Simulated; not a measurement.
# Mg8Ge4, a composed functional: a self-consistent calculation at fixed positions

Program: an electronic-structure code (development build), plane waves with its own PAW datasets. The cell is a known structure type with other elements put in, then strained and with its atoms displaced. It was generated, and needn't be a real material.

## Input

Lengths are in Å, energies in eV and positions fractional. Keys for the starting density, mixing and convergence are left out.

```yaml
crystal:
  lattice:
    - [6.945467, -0.048723, -0.040999]
    - [-0.028886, 4.06522, 0.024532]
    - [-0.04559, 0.04601, 7.715749]
  atoms:
    - { symbol: Mg, position: [0.680173, 0.217086, 0.086283] }
    - { symbol: Mg, position: [0.854742, 0.79184, 0.541862] }
    - { symbol: Mg, position: [0.195355, 0.23843, 0.414228] }
    - { symbol: Mg, position: [0.286143, 0.738318, 0.938613] }
    - { symbol: Mg, position: [0.539985, 0.236769, 0.607119] }
    - { symbol: Mg, position: [0.981296, 0.792864, 0.187021] }
    - { symbol: Mg, position: [0.036621, 0.216881, 0.794547] }
    - { symbol: Mg, position: [0.461468, 0.784202, 0.318124] }
    - { symbol: Ge, position: [0.258601, 0.22048, 0.147865] }
    - { symbol: Ge, position: [0.239075, 0.74832, 0.627904] }
    - { symbol: Ge, position: [0.76624, 0.30257, 0.396473] }
    - { symbol: Ge, position: [0.798799, 0.804951, 0.881721] }
kpoints:
  mp_grid: { grid: [3, 5, 3], shift: [0.5, 0.5, 0.0] }
magnetization:
  spin_polarized: false
scf:
  occupations: { method: methfessel_paxton, width: 0.1826 }
  lower_state_search: "off"
hamiltonian:
  pseudopotentials: { kind: paw }
  xc: { exchange: r2scan, correlation: pbe }
basis:
  ecutwfc: 500
```

## Result

- Free energy: -32619.8432 eV per cell, -2718.3203 eV per atom (its zero depends on the PAW datasets)
- Energy extrapolated to zero smearing: -32619.8448 eV per cell
- Valence electrons: 136
- k-points at the start of the run: 23
- Spin: not polarised

Electrons near each atom are the smooth valence density's integral over a sphere (radii in Å: Mg 1.40, Ge 1.40). The spheres may overlap, only waves up to 11 Å⁻¹ are summed, and the values aren't ionic charges.

| Atom | Electrons |
|---|---|
| Mg 1 | 9.09 |
| Mg 2 | 9.33 |
| Mg 3 | 9.52 |
| Mg 4 | 9.12 |
| Mg 5 | 9.03 |
| Mg 6 | 9.02 |
| Mg 7 | 9.01 |
| Mg 8 | 8.98 |
| Ge 9 | 13.45 |
| Ge 10 | 13.27 |
| Ge 11 | 13.45 |
| Ge 12 | 13.18 |

Long-wave Fourier components of the smooth valence density, as its integral over the cell times exp(-iG·r), in electrons:

| h k l | d, Å | Re | Im |
|---|---|---|---|
| 0 0 1 | 7.715 | -7.36 | -6.08 |
| 1 0 0 | 6.945 | 8.45 | -3.50 |
| 1 0 -1 | 5.192 | 4.62 | -8.12 |
| 1 0 1 | 5.132 | 3.11 | 4.94 |
| 0 1 0 | 4.065 | 12.1 | -0.29 |
| 0 0 2 | 3.857 | 4.74 | -1.55 |
| 0 1 1 | 3.614 | -11.3 | 6.16 |
| 0 1 -1 | 3.579 | 21.7 | 4.79 |
| 1 -1 0 | 3.530 | -0.07 | -6.10 |
| 1 1 0 | 3.487 | 5.74 | 7.54 |
| 2 0 0 | 3.472 | -32.4 | 6.36 |
| 1 0 -2 | 3.389 | 10.6 | 3.51 |
| 1 0 2 | 3.356 | -20.6 | 14.8 |
| 1 -1 -1 | 3.230 | 14.0 | 5.93 |

This state isn't known to be the ground state.
